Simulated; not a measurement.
# Tm2Sn2O2P2, PBEsol: a self-consistent calculation at fixed positions

Program: an electronic-structure code (development build), plane waves with its own PAW datasets. The cell is a known structure type with other elements put in, then strained and with its atoms displaced. It was generated, and needn't be a real material.

## Input

Lengths are in Å, energies in eV and positions fractional. Keys for the starting density, mixing and convergence are left out.

```yaml
crystal:
  lattice:
    - [4.224725, 0.001414, 0.002002]
    - [0.001414, 4.227565, 0.00034]
    - [0.004008, 0.000681, 8.462388]
  atoms:
    - { symbol: Tm, position: [0.251173, 0.245271, 0.157733] }
    - { symbol: Tm, position: [0.762196, 0.763813, 0.843403] }
    - { symbol: Sn, position: [0.759589, 0.227538, 0.517148] }
    - { symbol: Sn, position: [0.245974, 0.711151, 0.48717] }
    - { symbol: O, position: [0.774955, 0.221194, 0.986572] }
    - { symbol: O, position: [0.188387, 0.766123, 0.003563] }
    - { symbol: P, position: [0.251806, 0.229697, 0.609672] }
    - { symbol: P, position: [0.763859, 0.755961, 0.357098] }
kpoints:
  mp_grid: { grid: [4, 4, 2], shift: [0.5, 0.5, 0.0] }
magnetization:
  spin_polarized: false
scf:
  occupations: { method: methfessel_paxton, width: 0.029 }
  lower_state_search: "off"
hamiltonian:
  pseudopotentials: { kind: paw }
  xc: pbesol
basis:
  ecutwfc: 420
```

## Result

- Free energy: -40090.6725 eV per cell, -5011.3341 eV per atom (its zero depends on the PAW datasets)
- Energy extrapolated to zero smearing: -40090.6724 eV per cell
- Valence electrons: 96
- k-points at the start of the run: 16
- Spin: not polarised

Electrons near each atom are the smooth valence density's integral over a sphere (radii in Å: Tm 1.40, Sn 1.40, O 0.95, P 1.39). The spheres may overlap, only waves up to 11 Å⁻¹ are summed, and the values aren't ionic charges.

| Atom | Electrons |
|---|---|
| Tm 1 | 20.76 |
| Tm 2 | 20.85 |
| Sn 3 | 12.99 |
| Sn 4 | 12.96 |
| O 5 | 5.52 |
| O 6 | 5.52 |
| P 7 | 5.32 |
| P 8 | 4.90 |

Long-wave Fourier components of the smooth valence density, as its integral over the cell times exp(-iG·r), in electrons:

| h k l | d, Å | Re | Im |
|---|---|---|---|
| 0 0 1 | 8.462 | 3.85 | -0.01 |
| 0 0 2 | 4.231 | 16.4 | 0.20 |
| 0 1 0 | 4.228 | 3.10 | -0.20 |
| 1 0 0 | 4.225 | 5.24 | 0.24 |
| 0 1 1 | 3.782 | -20.0 | 2.07 |
| 0 1 -1 | 3.782 | 26.5 | -0.69 |
| 1 0 1 | 3.781 | -25.5 | 1.91 |
| 1 0 -1 | 3.778 | 30.4 | -0.27 |
| 1 0 2 | 2.991 | -27.7 | 0.96 |
| 0 1 2 | 2.991 | -34.6 | -0.24 |
| 0 1 -2 | 2.990 | 34.1 | -0.69 |
| 1 1 0 | 2.989 | -10.1 | 6.45 |
| 1 0 -2 | 2.988 | 32.9 | -1.75 |
| 1 -1 0 | 2.987 | 10.9 | 2.02 |

This state isn't known to be the ground state.
